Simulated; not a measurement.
# Au2Ge2Tl4, r2SCANh: a self-consistent calculation at fixed positions

Program: an electronic-structure code (development build), plane waves with its own PAW datasets. The cell is a known structure type with other elements put in, then strained and with its atoms displaced. It was generated, and needn't be a real material.

## Input

Lengths are in Å, energies in eV and positions fractional. Keys for the starting density, mixing and convergence are left out.

```yaml
crystal:
  lattice:
    - [4.454152, 0.089621, 0.021697]
    - [2.118967, -5.034295, 0.010482]
    - [-0.039435, -0.000553, -7.742509]
  atoms:
    - { symbol: Au, position: [0.314935, 0.529, 0.741772] }
    - { symbol: Au, position: [0.758925, 0.537767, 0.285807] }
    - { symbol: Ge, position: [0.491992, 0.850816, 0.761875] }
    - { symbol: Ge, position: [0.463154, 0.125433, 0.204984] }
    - { symbol: Tl, position: [0.120469, 0.755181, 0.451998] }
    - { symbol: Tl, position: [0.810843, 0.308107, 0.952089] }
    - { symbol: Tl, position: [0.891687, 0.285931, 0.533239] }
    - { symbol: Tl, position: [0.12333, 0.702417, 0.082803] }
kpoints:
  mp_grid: { grid: [3, 2, 2], shift: [0, 0, 0] }
magnetization:
  spin_polarized: false
scf:
  occupations: { method: fermi_dirac }
hamiltonian:
  pseudopotentials: { kind: paw }
  xc: r2scanh
basis:
  ecutwfc: 500
```

## Result

The hybrid ran on the mesh above. Its free energy and density were then corrected to a 4×4×3 mesh, by adding the change that an r2SCAN run showed between the two meshes.

- Free energy: -80753.6493 eV per cell, -10094.2062 eV per atom (its zero depends on the PAW datasets)
- Valence electrons: 118
- k-points at the start of the run: 8
- Spin: not polarised

Electrons near each atom are the smooth valence density's integral over a sphere (radii in Å: Au 1.40, Ge 1.40, Tl 1.40). The spheres may overlap, only waves up to 11 Å⁻¹ are summed, and the values aren't ionic charges.

| Atom | Electrons |
|---|---|
| Au 1 | 18.25 |
| Au 2 | 18.28 |
| Ge 3 | 13.00 |
| Ge 4 | 12.60 |
| Tl 5 | 11.56 |
| Tl 6 | 11.40 |
| Tl 7 | 11.60 |
| Tl 8 | 11.45 |

Long-wave Fourier components of the smooth valence density, as its integral over the cell times exp(-iG·r), in electrons:

| h k l | d, Å | Re | Im |
|---|---|---|---|
| 0 0 1 | 7.742 | -1.49 | -2.49 |
| 0 1 0 | 5.076 | -24.0 | 8.20 |
| 0 1 -1 | 4.245 | 7.47 | -1.48 |
| 0 1 1 | 4.245 | -1.62 | -4.66 |
| 1 0 0 | 4.140 | -3.52 | -0.37 |
| 1 1 0 | 4.016 | 9.18 | -5.09 |
| 0 0 2 | 3.871 | -20.0 | -0.69 |
| 1 0 -1 | 3.665 | -23.5 | 8.84 |
| 1 0 1 | 3.637 | 8.36 | -9.70 |
| 1 1 -1 | 3.578 | -1.47 | -7.11 |
| 1 1 1 | 3.552 | -3.57 | 18.8 |
| 0 1 -2 | 3.078 | 9.44 | -3.61 |
| 0 1 2 | 3.078 | 3.22 | -14.7 |
| 1 0 -2 | 2.841 | 43.7 | 2.93 |

This state isn't known to be the ground state.
